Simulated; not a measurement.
# La2Ni2Si4, LDA with spin-orbit coupling: a self-consistent calculation at fixed positions

Program: an electronic-structure code (development build), plane waves with its own PAW datasets. The cell is a known structure type with other elements put in, then strained and with its atoms displaced. It was generated, and needn't be a real material.

## Input

Lengths are in Å, energies in eV and positions fractional. Keys for the starting density, mixing and convergence are left out.

```yaml
crystal:
  lattice:
    - [4.053205, -0.034198, -0.047828]
    - [2.098176, -8.396757, 0.027768]
    - [0.047702, 0.024628, -4.090608]
  atoms:
    - { symbol: La, position: [0.10066, 0.784363, 0.741111] }
    - { symbol: La, position: [0.911633, 0.208707, 0.240536] }
    - { symbol: Ni, position: [0.32058, 0.350784, 0.756023], spin: 2, spin_axis: [0.01166, 0.00602, -0.99991] }
    - { symbol: Ni, position: [0.678135, 0.648668, 0.247463], spin: 2, spin_axis: [0.01166, 0.00602, -0.99991] }
    - { symbol: Si, position: [0.463798, 0.083453, 0.749077] }
    - { symbol: Si, position: [0.553648, 0.923171, 0.256429] }
    - { symbol: Si, position: [0.740155, 0.499709, 0.764598] }
    - { symbol: Si, position: [0.234905, 0.499023, 0.25581] }
kpoints:
  mp_grid: { grid: [5, 2, 5], shift: [0.5, 0.0, 0.0] }
magnetization:
  noncollinear: true
  spin_orbit: true
scf:
  occupations: { method: fermi_dirac }
hamiltonian:
  pseudopotentials: { kind: paw_fr }
  xc: lda
basis:
  ecutwfc: 420
```

## Result

- Free energy: -26151.3083 eV per cell, -3268.9135 eV per atom (its zero depends on the PAW datasets)
- Energy extrapolated to zero smearing: -26151.2542 eV per cell
- Valence electrons: 74
- k-points at the start of the run: 50
- Spin: spinor wavefunctions, with every site's spin moment under 0.01 μB

Electrons near each atom are the smooth valence density's integral over a sphere (radii in Å: La 1.40, Ni 1.38, Si 1.40). The spheres may overlap, only waves up to 11 Å⁻¹ are summed, and the values aren't ionic charges.

| Atom | Electrons |
|---|---|
| La 1 | 8.35 |
| La 2 | 8.37 |
| Ni 3 | 18.12 |
| Ni 4 | 18.10 |
| Si 5 | 3.59 |
| Si 6 | 3.54 |
| Si 7 | 3.52 |
| Si 8 | 3.53 |

Long-wave Fourier components of the smooth valence density, as its integral over the cell times exp(-iG·r), in electrons:

| h k l | d, Å | Re | Im |
|---|---|---|---|
| 0 1 0 | 8.378 | -16.9 | -0.09 |
| 0 2 0 | 4.189 | -14.1 | -0.60 |
| 0 0 1 | 4.090 | 0.87 | -0.02 |
| 1 1 0 | 3.954 | -9.36 | 0.06 |
| 1 0 0 | 3.923 | -6.99 | -0.22 |
| 0 1 -1 | 3.693 | -15.7 | -0.69 |
| 0 1 1 | 3.657 | 14.5 | -1.12 |
| 1 2 0 | 3.307 | 21.7 | 0.40 |
| 1 -1 0 | 3.253 | 22.8 | 0.31 |
| 0 2 -1 | 2.945 | 27.3 | 0.37 |
| 0 2 1 | 2.908 | -27.6 | -0.27 |
| 1 1 1 | 2.872 | -27.3 | 0.00 |
| 1 0 1 | 2.868 | 26.5 | -0.16 |
| 1 1 -1 | 2.814 | 26.4 | -0.28 |

This state isn't known to be the ground state.
